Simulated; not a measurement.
# OH2, LDA: a self-consistent calculation at fixed positions

Program: an electronic-structure code (development build), plane waves with its own PAW datasets. The system is an isolated atom, molecule or cluster in a periodic box.

## Input

Lengths are in Å, energies in eV and positions fractional. Keys for the starting density, mixing and convergence are left out.

```yaml
crystal:
  lattice:
    - [7.48707, 0.0, 0.0]
    - [0.0, 8.970181, 0.0]
    - [0.0, 0.0, 7.218061]
  atoms:
    - { symbol: O, position: [0.493197602, 0.515181526, 0.504606573] }
    - { symbol: H, position: [0.477594032, 0.398629673, 0.495393427] }
    - { symbol: H, position: [0.522405968, 0.601370327, 0.496392444] }
kpoints:
  mp_grid: { grid: [1, 1, 1], shift: [0.0, 0.0, 0.0] }
magnetization:
  spin_polarized: false
scf:
  occupations: { method: methfessel_paxton, width: 0.0752 }
  lower_state_search: "off"
hamiltonian:
  pseudopotentials: { kind: paw }
  xc: lda
basis:
  ecutwfc: 420
```

## Result

- Free energy: -583.9623 eV per cell, -194.6541 eV per atom (its zero depends on the PAW datasets)
- Energy extrapolated to zero smearing: -583.9623 eV per cell
- Valence electrons: 8
- k-points at the start of the run: 1
- Spin: not polarised

Electrons near each atom are the smooth valence density's integral over a sphere (radii in Å: O 0.95, H 0.66). The spheres may overlap, only waves up to 11 Å⁻¹ are summed, and the values aren't ionic charges.

| Atom | Electrons |
|---|---|
| O 1 | 6.06 |
| H 2 | 0.77 |
| H 3 | 1.54 |

Long-wave Fourier components of the smooth valence density, as its integral over the cell times exp(-iG·r), in electrons:

| h k l | d, Å | Re | Im |
|---|---|---|---|
| 0 1 0 | 8.970 | -7.44 | 0.64 |
| 1 0 0 | 7.487 | -7.44 | -0.27 |
| 0 0 1 | 7.218 | -7.41 | 0.16 |
| 1 1 0 | 5.748 | 6.91 | -0.34 |
| 1 -1 0 | 5.748 | 6.97 | 0.86 |
| 0 1 1 | 5.623 | 6.89 | -0.75 |
| 0 1 -1 | 5.623 | 6.93 | -0.44 |
| 1 0 1 | 5.196 | 6.93 | 0.10 |
| 1 0 -1 | 5.196 | 6.92 | 0.39 |
| 1 1 1 | 4.496 | -6.41 | 0.47 |
| 1 1 -1 | 4.496 | -6.44 | 0.18 |
| 1 -1 1 | 4.496 | -6.51 | -0.66 |
| 1 -1 -1 | 4.496 | -6.47 | -0.94 |
| 0 2 0 | 4.485 | 6.03 | -1.12 |

This state isn't known to be the ground state.
